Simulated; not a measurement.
# CdNa4Ga2, a composed functional: a self-consistent calculation at fixed positions

Program: an electronic-structure code (development build), plane waves with its own PAW datasets. The cell is a known structure type with other elements put in, then strained and with its atoms displaced. It was generated, and needn't be a real material.

## Input

Lengths are in Å, energies in eV and positions fractional. Keys for the starting density, mixing and convergence are left out.

```yaml
crystal:
  lattice:
    - [2.852872, 4.894716, 0.003537]
    - [-2.856484, 4.896801, -0.006418]
    - [-2.839518, 1.630325, 9.027557]
  atoms:
    - { symbol: Cd, position: [0.998406, 0.018916, 0.019354] }
    - { symbol: Na, position: [0.397066, 0.20386, 0.182346] }
    - { symbol: Na, position: [0.598245, 0.774844, 0.819674] }
    - { symbol: Ga, position: [0.091988, 0.834933, 0.2933] }
    - { symbol: Ga, position: [0.924584, 0.20062, 0.723458] }
    - { symbol: Na, position: [0.271427, 0.552007, 0.631548] }
    - { symbol: Na, position: [0.795201, 0.44816, 0.382792] }
kpoints:
  mp_grid: { grid: [3, 3, 1], shift: [0, 0, 0] }
magnetization:
  spin_polarized: false
scf:
  occupations: { method: gaussian, width: 0.0181 }
hamiltonian:
  pseudopotentials: { kind: paw }
  xc: { preset: r2scan0, exx: 0.131 }
basis:
  ecutwfc: 500
```

## Result

The hybrid ran on the mesh above. Its free energy and density were then corrected to a 4×4×2 mesh, by adding the change that an r2SCAN run showed between the two meshes.

- Free energy: -21799.9326 eV per cell, -3114.2761 eV per atom (its zero depends on the PAW datasets)
- Valence electrons: 82
- k-points at the start of the run: 5
- Spin: not polarised

Electrons near each atom are the smooth valence density's integral over a sphere (radii in Å: Cd 1.40, Na 1.40, Ga 1.40). The spheres may overlap, only waves up to 11 Å⁻¹ are summed, and the values aren't ionic charges.

| Atom | Electrons |
|---|---|
| Cd 1 | 18.76 |
| Na 2 | 8.17 |
| Na 3 | 8.17 |
| Ga 4 | 11.79 |
| Ga 5 | 11.71 |
| Na 6 | 8.21 |
| Na 7 | 8.19 |

Long-wave Fourier components of the smooth valence density, as its integral over the cell times exp(-iG·r), in electrons:

| h k l | d, Å | Re | Im |
|---|---|---|---|
| 0 0 1 | 9.033 | 8.49 | -1.53 |
| 1 0 0 | 4.853 | 24.8 | -1.26 |
| 0 1 1 | 4.851 | 28.7 | -8.02 |
| 1 1 0 | 4.818 | 26.7 | -6.52 |
| 0 1 0 | 4.641 | 14.4 | -2.74 |
| 1 0 -1 | 4.629 | 14.8 | 4.16 |
| 1 1 1 | 4.604 | 16.2 | -2.02 |
| 0 0 2 | 4.516 | -13.2 | -1.81 |
| 1 0 1 | 3.992 | -1.90 | -2.79 |
| 0 1 2 | 3.982 | -8.99 | -3.30 |
| 1 1 -1 | 3.969 | -5.61 | -0.49 |
| 0 1 -1 | 3.654 | 22.2 | 2.78 |
| 1 0 -2 | 3.642 | 22.6 | 1.42 |
| 1 1 2 | 3.632 | 22.4 | -3.07 |

This state isn't known to be the ground state.
